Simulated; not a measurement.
# ReBr6K2, PBE: a self-consistent calculation at fixed positions

Program: an electronic-structure code (development build), plane waves with its own PAW datasets. The cell is a slab in vacuum. It was generated, and needn't be a real material.

## Input

Lengths are in Å, energies in eV and positions fractional. Keys for the starting density, mixing and convergence are left out.

```yaml
crystal:
  lattice:
    - [7.542298, 0.0, 0.0]
    - [3.957022, -6.420259, 0.0]
    - [0.0, 0.0, 16.069815]
  atoms:
    - { symbol: Re, position: [0.302973, 0.296923, 0.334395] }
    - { symbol: Br, position: [0.28409, 0.800098, 0.04619] }
    - { symbol: Br, position: [0.800898, 0.281705, 0.045555] }
    - { symbol: Br, position: [0.989937, 0.450438, 0.246523] }
    - { symbol: Br, position: [0.456645, 0.981224, 0.240741] }
    - { symbol: Br, position: [0.453552, 0.452664, 0.244042] }
    - { symbol: Br, position: [0.805687, 0.80604, 0.044345] }
    - { symbol: K, position: [0.296047, 0.292333, 0.047384] }
    - { symbol: K, position: [0.958315, 0.960521, 0.241518] }
kpoints:
  mp_grid: { grid: [3, 3, 1], shift: [0.0, 0.0, 0.0] }
magnetization:
  spin_polarized: false
scf:
  occupations: { method: fermi_dirac }
  lower_state_search: "off"
hamiltonian:
  pseudopotentials: { kind: paw }
  xc: pbe
basis:
  ecutwfc: 420
```

## Result

- Free energy: -30643.9488 eV per cell, -3404.8832 eV per atom (its zero depends on the PAW datasets)
- Energy extrapolated to zero smearing: -30643.7124 eV per cell
- Valence electrons: 75
- k-points at the start of the run: 5
- Spin: not polarised

Electrons near each atom are the smooth valence density's integral over a sphere (radii in Å: Re 1.40, Br 1.40, K 1.40). The spheres may overlap, only waves up to 11 Å⁻¹ are summed, and the values aren't ionic charges.

| Atom | Electrons |
|---|---|
| Re 1 | 13.37 |
| Br 2 | 5.87 |
| Br 3 | 5.87 |
| Br 4 | 6.06 |
| Br 5 | 6.02 |
| Br 6 | 6.04 |
| Br 7 | 5.89 |
| K 8 | 7.77 |
| K 9 | 7.77 |

Long-wave Fourier components of the smooth valence density, as the integral over the cell of the density times exp(-iG·r), in electrons:

| h k l | d, Å | Re | Im |
|---|---|---|---|
| 0 0 1 | 16.070 | 22.1 | -49.9 |
| 0 0 2 | 8.035 | -10.7 | -5.24 |
| 1 1 0 | 6.585 | -10.5 | 11.9 |
| 1 0 0 | 6.421 | -1.88 | -14.8 |
| 0 1 0 | 6.420 | -1.09 | -15.0 |
| 1 1 1 | 6.093 | 14.1 | 6.72 |
| 1 1 -1 | 6.093 | -4.76 | -10.3 |
| 1 0 1 | 5.962 | -9.21 | 5.89 |
| 1 0 -1 | 5.962 | 14.4 | 2.66 |
| 0 1 1 | 5.962 | -8.95 | 5.42 |
| 0 1 -1 | 5.962 | 14.9 | 3.28 |
| 0 0 3 | 5.357 | 24.1 | 5.03 |
| 1 1 2 | 5.093 | -1.33 | -12.4 |
| 1 1 -2 | 5.093 | 7.93 | 3.70 |

This state isn't known to be the ground state.
